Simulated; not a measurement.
# Ba3Bi2O8, r2SCAN: a self-consistent calculation at fixed positions

Program: an electronic-structure code (development build), plane waves with its own PAW datasets. The cell is a known structure type with other elements put in, then strained and with its atoms displaced. It was generated, and needn't be a real material.

## Input

Lengths are in Å, energies in eV and positions fractional. Keys for the starting density, mixing and convergence are left out.

```yaml
crystal:
  lattice:
    - [2.980667, 5.149933, 0.059442]
    - [-3.155356, 5.250789, 0.108066]
    - [-0.001247, -3.348609, 7.509303]
  atoms:
    - { symbol: Ba, position: [0.001272, 0.993399, 0.997347] }
    - { symbol: Ba, position: [0.207158, 0.210707, 0.620395] }
    - { symbol: Ba, position: [0.795101, 0.799183, 0.382704] }
    - { symbol: Bi, position: [0.404376, 0.402464, 0.218366] }
    - { symbol: Bi, position: [0.593436, 0.586006, 0.77934] }
    - { symbol: O, position: [0.27285, 0.748155, 0.297803] }
    - { symbol: O, position: [0.269722, 0.277307, 0.302824] }
    - { symbol: O, position: [0.74705, 0.281489, 0.306443] }
    - { symbol: O, position: [0.727315, 0.241771, 0.70158] }
    - { symbol: O, position: [0.24687, 0.733902, 0.694602] }
    - { symbol: O, position: [0.719784, 0.730758, 0.692958] }
    - { symbol: O, position: [0.326491, 0.330757, 0.982563] }
    - { symbol: O, position: [0.67014, 0.667681, 0.014052] }
kpoints:
  mp_grid: { grid: [4, 4, 3], shift: [0.0, 0.0, 0.0] }
magnetization:
  spin_polarized: false
scf:
  occupations: { method: cold, width: 0.0214 }
  lower_state_search: "off"
hamiltonian:
  pseudopotentials: { kind: paw }
  xc: r2scan
basis:
  ecutwfc: 500
```

## Result

- Free energy: -47261.5869 eV per cell, -3635.5067 eV per atom (its zero depends on the PAW datasets)
- Energy extrapolated to zero smearing: -47261.5869 eV per cell
- Valence electrons: 108
- k-points at the start of the run: 26
- Spin: not polarised

Electrons near each atom are the smooth valence density's integral over a sphere (radii in Å: Ba 1.40, Bi 1.40, O 0.95). The spheres may overlap, only waves up to 11 Å⁻¹ are summed, and the values aren't ionic charges.

| Atom | Electrons |
|---|---|
| Ba 1 | 7.28 |
| Ba 2 | 7.28 |
| Ba 3 | 7.28 |
| Bi 4 | 14.94 |
| Bi 5 | 14.73 |
| O 6 | 5.80 |
| O 7 | 5.89 |
| O 8 | 5.87 |
| O 9 | 5.80 |
| O 10 | 5.84 |
| O 11 | 5.81 |
| O 12 | 5.83 |
| O 13 | 5.83 |

Long-wave Fourier components of the smooth valence density, as its integral over the cell times exp(-iG·r), in electrons:

| h k l | d, Å | Re | Im |
|---|---|---|---|
| 0 0 1 | 7.562 | 1.37 | 0.35 |
| 0 1 0 | 5.250 | -17.7 | -0.40 |
| 1 0 0 | 5.079 | -17.4 | -0.33 |
| 1 1 -1 | 5.031 | -17.3 | -0.63 |
| 0 1 -1 | 4.792 | 8.64 | -0.60 |
| 1 1 0 | 4.781 | 9.67 | 0.80 |
| 1 0 -1 | 4.727 | 9.55 | -0.22 |
| 0 1 1 | 3.953 | -16.7 | 0.37 |
| 1 0 1 | 3.841 | -16.9 | -0.60 |
| 0 0 2 | 3.781 | -26.3 | -0.07 |
| 1 1 -2 | 3.773 | -16.4 | -0.68 |
| 1 1 1 | 3.472 | 20.6 | 0.63 |
| 1 0 -2 | 3.416 | 20.1 | 0.03 |
| 0 1 -2 | 3.414 | 18.2 | 1.03 |

This state isn't known to be the ground state.
